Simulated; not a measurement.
# Zr4O4Se4, r2SCAN: a self-consistent calculation at fixed positions

Program: an electronic-structure code (development build), plane waves with its own PAW datasets. The cell is a known structure type with other elements put in, at an estimated volume. It was generated, and needn't be a real material.

## Input

Lengths are in Å, energies in eV and positions fractional. Keys for the starting density, mixing and convergence are left out.

```yaml
crystal:
  lattice:
    - [5.824074, 0.0, 0.0]
    - [0.0, 5.824074, 0.0]
    - [0.0, 0.0, 5.824074]
  atoms:
    - { symbol: Zr, position: [0.307, 0.307, 0.307] }
    - { symbol: Zr, position: [0.193, 0.693, 0.807] }
    - { symbol: Zr, position: [0.807, 0.193, 0.693] }
    - { symbol: Zr, position: [0.693, 0.807, 0.193] }
    - { symbol: O, position: [0.928, 0.928, 0.928] }
    - { symbol: O, position: [0.572, 0.072, 0.428] }
    - { symbol: O, position: [0.428, 0.572, 0.072] }
    - { symbol: O, position: [0.072, 0.428, 0.572] }
    - { symbol: Se, position: [0.572, 0.572, 0.572] }
    - { symbol: Se, position: [0.928, 0.428, 0.072] }
    - { symbol: Se, position: [0.072, 0.928, 0.428] }
    - { symbol: Se, position: [0.428, 0.072, 0.928] }
kpoints:
  mp_grid: { grid: [3, 3, 3], shift: [0.0, 0.0, 0.0] }
magnetization:
  spin_polarized: false
scf:
  occupations: { method: fermi_dirac }
  lower_state_search: "off"
hamiltonian:
  pseudopotentials: { kind: paw }
  xc: r2scan
basis:
  ecutwfc: 500
```

## Result

- Free energy: -40986.5098 eV per cell, -3415.5425 eV per atom (its zero depends on the PAW datasets)
- Energy extrapolated to zero smearing: -40986.5098 eV per cell
- Valence electrons: 136
- k-points at the start of the run: 4
- Spin: not polarised

Electrons near each atom are the smooth valence density's integral over a sphere (radii in Å: Zr 1.40, O 0.95, Se 1.40). The spheres may overlap, only waves up to 11 Å⁻¹ are summed, and the values aren't ionic charges.

| Atom | Electrons |
|---|---|
| Zr 1 | 10.02 |
| Zr 2 | 10.02 |
| Zr 3 | 10.02 |
| Zr 4 | 10.02 |
| O 5 | 5.73 |
| O 6 | 5.73 |
| O 7 | 5.73 |
| O 8 | 5.73 |
| Se 9 | 15.36 |
| Se 10 | 15.36 |
| Se 11 | 15.36 |
| Se 12 | 15.36 |

Long-wave Fourier components of the smooth valence density, as its integral over the cell times exp(-iG·r), in electrons:

| h k l | d, Å | Re | Im |
|---|---|---|---|
| 0 1 1 | 4.118 | 0.00 | -1.92 |
| 0 1 -1 | 4.118 | 0.00 | -1.92 |
| 1 0 1 | 4.118 | 0.00 | -1.92 |
| 1 0 -1 | 4.118 | 0.00 | 1.92 |
| 1 1 0 | 4.118 | 0.00 | -1.92 |
| 1 -1 0 | 4.118 | 0.00 | -1.92 |
| 1 1 1 | 3.362 | -21.4 | 16.1 |
| 1 1 -1 | 3.362 | -21.4 | -16.1 |
| 1 -1 1 | 3.362 | -21.4 | -16.1 |
| 1 -1 -1 | 3.362 | -21.4 | 16.1 |
| 0 0 2 | 2.912 | 20.7 | 0.00 |
| 0 2 0 | 2.912 | 20.7 | 0.00 |
| 2 0 0 | 2.912 | 20.7 | 0.00 |
| 0 1 2 | 2.605 | 0.00 | 35.1 |

This state isn't known to be the ground state.
